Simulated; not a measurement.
# Pd2CeGa3, PBE +U: a self-consistent calculation at fixed positions

Program: an electronic-structure code (development build), plane waves with its own PAW datasets. The cell is strained, with displaced atoms. It was generated, and needn't be a real material.

## Input

Lengths are in Å, energies in eV and positions fractional. Keys for the starting density, mixing and convergence are left out.

```yaml
crystal:
  lattice:
    - [5.435092, -0.098324, 0.135211]
    - [-2.802697, 4.76408, -0.117171]
    - [0.10658, -0.045114, 4.342324]
  atoms:
    - { symbol: Pd, position: [0.335662, 0.666069, 0.996186] }
    - { symbol: Pd, position: [0.65045, 0.316047, 0.000189] }
    - { symbol: Ce, position: [0.998364, 4.1e-05, 0.043695] }
    - { symbol: Ga, position: [0.49907, 0.005263, 0.492585] }
    - { symbol: Ga, position: [0.500415, 0.51282, 0.506125] }
    - { symbol: Ga, position: [0.985914, 0.504668, 0.497516] }
kpoints:
  mp_grid: { grid: [4, 4, 4], shift: [0.0, 0.5, 0.5] }
magnetization:
  spin_polarized: true
scf:
  occupations: { method: fermi_dirac }
hamiltonian:
  pseudopotentials: { kind: paw }
  xc: pbe
  hubbard:
    projectors: all-electron-ortho-atomic
    sites: [{ species: Ce, l: f, u: 6.2, j: 0.51 }]
basis:
  ecutwfc: 420
```

## Result

- Free energy: -31873.9417 eV per cell, -5312.3236 eV per atom (its zero depends on the PAW datasets)
- Energy extrapolated to zero smearing: -31873.9137 eV per cell
- Valence electrons: 87
- k-points at the start of the run: 32
- Spin: collinear
- Total spin moment of the cell: about 1.0 μB

Electrons near each atom are the smooth valence density's integral over a sphere (radii in Å: Pd 1.40, Ce 1.40, Ga 1.40). The spheres may overlap, only waves up to 11 Å⁻¹ are summed, and the values aren't ionic charges. The spin moments are the program's own, from other spheres that don't overlap.

| Atom | Electrons | Spin moment, μB |
|---|---|---|
| Pd 1 | 17.40 | -0.01 |
| Pd 2 | 17.41 | -0.01 |
| Ce 3 | 9.26 | 0.99 |
| Ga 4 | 12.18 | 0.00 |
| Ga 5 | 12.15 | 0.00 |
| Ga 6 | 12.17 | 0.00 |

Eigenvalues of the Hubbard occupation matrices (spin up; spin down):

- Ce 3 4f: 0.00 0.00 0.01 0.01 0.01 0.01 0.99; 0.00 0.00 0.00 0.01 0.01 0.01 0.01

Long-wave Fourier components of the smooth valence density, as its integral over the cell times exp(-iG·r), in electrons:

| h k l | d, Å | Re | Im |
|---|---|---|---|
| 1 -1 0 | 4.777 | -17.9 | -0.60 |
| 0 1 0 | 4.712 | -16.7 | 0.08 |
| 1 0 0 | 4.633 | -19.6 | 0.30 |
| 0 0 1 | 4.338 | 3.96 | -1.91 |
| 1 -1 1 | 3.299 | 1.86 | 0.35 |
| 0 1 -1 | 3.223 | 3.46 | 0.82 |
| 1 0 1 | 3.218 | 1.10 | -2.95 |
| 0 1 1 | 3.161 | 2.76 | -3.48 |
| 1 -1 -1 | 3.130 | 2.31 | 1.46 |
| 1 0 -1 | 3.117 | 0.44 | 0.20 |
| 1 -2 0 | 2.761 | 16.9 | -2.19 |
| 2 -1 0 | 2.714 | 16.6 | -1.29 |
| 1 1 0 | 2.678 | 15.9 | 1.16 |
| 2 -2 0 | 2.389 | 16.5 | 3.97 |

This state isn't known to be the ground state. An open f shell has many self-consistent states, and a run often ends in a higher one.
